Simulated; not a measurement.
# Sb4Te4I4, r2SCAN: a self-consistent calculation at fixed positions

Program: an electronic-structure code (development build), plane waves with its own PAW datasets. The cell is a slab in vacuum. It was generated, and needn't be a real material.

## Input

Lengths are in Å, energies in eV and positions fractional. Keys for the starting density, mixing and convergence are left out.

```yaml
crystal:
  lattice:
    - [7.007317, 0.0, 0.0]
    - [1.209072, 3.961064, 0.0]
    - [0.0, 0.0, 29.2239159]
  atoms:
    - { symbol: Sb, position: [0.552148, 0.984237, 0.31940531] }
    - { symbol: Sb, position: [0.718683, 0.390214, 0.56259643] }
    - { symbol: Sb, position: [0.603001, 0.439099, 0.43663229] }
    - { symbol: Sb, position: [0.765974, 0.84409, 0.67740099] }
    - { symbol: Te, position: [0.354298, 0.068818, 0.40423385] }
    - { symbol: Te, position: [0.508615, 0.492021, 0.64109347] }
    - { symbol: Te, position: [0.816838, 0.336966, 0.35855443] }
    - { symbol: Te, position: [0.968586, 0.749469, 0.59806162] }
    - { symbol: I, position: [0.231444, 0.62306, 0.29085767] }
    - { symbol: I, position: [0.388191, 0.048993, 0.53182118] }
    - { symbol: I, position: [0.933426, 0.787926, 0.46626819] }
    - { symbol: I, position: [0.095184, 0.197486, 0.70914233] }
kpoints:
  mp_grid: { grid: [3, 5, 1], shift: [0.5, 0.5, 0.0] }
magnetization:
  spin_polarized: false
scf:
  occupations: { method: fermi_dirac, width: 0.0966 }
  lower_state_search: "off"
hamiltonian:
  pseudopotentials: { kind: paw }
  xc: r2scan
efield:
  axis: 3
  dipole_correction: true
basis:
  ecutwfc: 500
```

## Result

- Free energy: -84089.7514 eV per cell, -7007.4793 eV per atom (its zero depends on the PAW datasets)
- Energy extrapolated to zero smearing: -84089.7507 eV per cell
- Valence electrons: 192
- k-points at the start of the run: 8
- Spin: not polarised

Electrons near each atom are the smooth valence density's integral over a sphere (radii in Å: Sb 1.40, Te 1.40, I 1.40). The spheres may overlap, only waves up to 11 Å⁻¹ are summed, and the values aren't ionic charges.

| Atom | Electrons |
|---|---|
| Sb 1 | 12.94 |
| Sb 2 | 13.02 |
| Sb 3 | 13.05 |
| Sb 4 | 13.00 |
| Te 5 | 14.15 |
| Te 6 | 14.18 |
| Te 7 | 14.15 |
| Te 8 | 14.18 |
| I 9 | 15.08 |
| I 10 | 15.09 |
| I 11 | 15.09 |
| I 12 | 15.07 |

Long-wave Fourier components of the smooth valence density, as its integral over the cell times exp(-iG·r), in electrons:

| h k l | d, Å | Re | Im |
|---|---|---|---|
| 0 0 1 | 29.224 | -128 | -0.23 |
| 0 0 2 | 14.612 | 8.13 | -0.06 |
| 0 0 3 | 9.741 | 47.2 | 0.17 |
| 0 0 4 | 7.306 | -17.3 | 0.79 |
| 1 0 0 | 6.702 | -10.6 | 16.0 |
| 1 0 1 | 6.532 | 0.57 | -0.57 |
| 1 0 -1 | 6.532 | 23.1 | -36.7 |
| 1 0 2 | 6.092 | -0.80 | 2.34 |
| 1 0 -2 | 6.092 | -17.4 | 27.4 |
| 0 0 5 | 5.845 | -18.5 | -2.25 |
| 1 0 3 | 5.521 | -0.09 | -0.26 |
| 1 0 -3 | 5.521 | -5.67 | 11.5 |
| 1 0 4 | 4.939 | 6.50 | -12.9 |
| 1 0 -4 | 4.939 | 18.6 | -33.4 |

This state isn't known to be the ground state.
